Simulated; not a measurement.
# NaK4P2, PBE: a self-consistent calculation at fixed positions

Program: an electronic-structure code (development build), plane waves with its own PAW datasets. The cell is a known structure type with other elements put in, at an estimated volume. It was generated, and needn't be a real material.

## Input

Lengths are in Å, energies in eV and positions fractional. Keys for the starting density, mixing and convergence are left out.

```yaml
crystal:
  lattice:
    - [2.860692, 4.954864, 0.0]
    - [-2.860692, 4.954864, 0.0]
    - [0.0, -3.303239, 8.661592]
  atoms:
    - { symbol: Na, position: [0.0, 0.0, 0.0] }
    - { symbol: K, position: [0.37615, 0.37615, 0.12845] }
    - { symbol: K, position: [0.62385, 0.62385, 0.87155] }
    - { symbol: P, position: [0.07985, 0.07985, 0.23955] }
    - { symbol: P, position: [0.92015, 0.92015, 0.76045] }
    - { symbol: K, position: [0.20833, 0.20833, 0.62499] }
    - { symbol: K, position: [0.79167, 0.79167, 0.37501] }
kpoints:
  mp_grid: { grid: [4, 4, 2], shift: [0.0, 0.0, 0.5] }
magnetization:
  spin_polarized: false
scf:
  occupations: { method: gaussian, width: 0.0432 }
  lower_state_search: "off"
hamiltonian:
  pseudopotentials: { kind: paw }
  xc: pbe
basis:
  ecutwfc: 420
```

## Result

- Free energy: -9147.6543 eV per cell, -1306.8078 eV per atom (its zero depends on the PAW datasets)
- Energy extrapolated to zero smearing: -9147.6488 eV per cell
- Valence electrons: 55
- k-points at the start of the run: 10
- Spin: not polarised

Electrons near each atom are the smooth valence density's integral over a sphere (radii in Å: Na 1.40, K 1.40, P 1.39). The spheres may overlap, only waves up to 11 Å⁻¹ are summed, and the values aren't ionic charges.

| Atom | Electrons |
|---|---|
| Na 1 | 9.12 |
| K 2 | 7.84 |
| K 3 | 7.84 |
| P 4 | 4.34 |
| P 5 | 4.34 |
| K 6 | 7.83 |
| K 7 | 7.83 |

Long-wave Fourier components of the smooth valence density, as its integral over the cell times exp(-iG·r), in electrons:

| h k l | d, Å | Re | Im |
|---|---|---|---|
| 0 0 1 | 8.662 | 8.84 | 0.00 |
| 0 1 0 | 4.867 | 8.07 | 0.00 |
| 1 0 0 | 4.867 | 8.07 | 0.00 |
| 1 1 -1 | 4.867 | 8.07 | 0.00 |
| 0 1 1 | 3.940 | -1.34 | 0.00 |
| 1 0 1 | 3.940 | -1.34 | 0.00 |
| 1 1 -2 | 3.940 | -1.34 | 0.00 |
| 0 1 -2 | 3.586 | 22.7 | 0.00 |
| 1 0 -2 | 3.586 | 22.7 | 0.00 |
| 1 1 1 | 3.586 | 22.7 | 0.00 |
| 0 1 2 | 2.971 | -13.2 | 0.00 |
| 1 0 2 | 2.971 | -13.2 | 0.00 |
| 1 1 -3 | 2.971 | -13.1 | 0.00 |
| 0 0 3 | 2.887 | 5.12 | 0.00 |

This state isn't known to be the ground state.
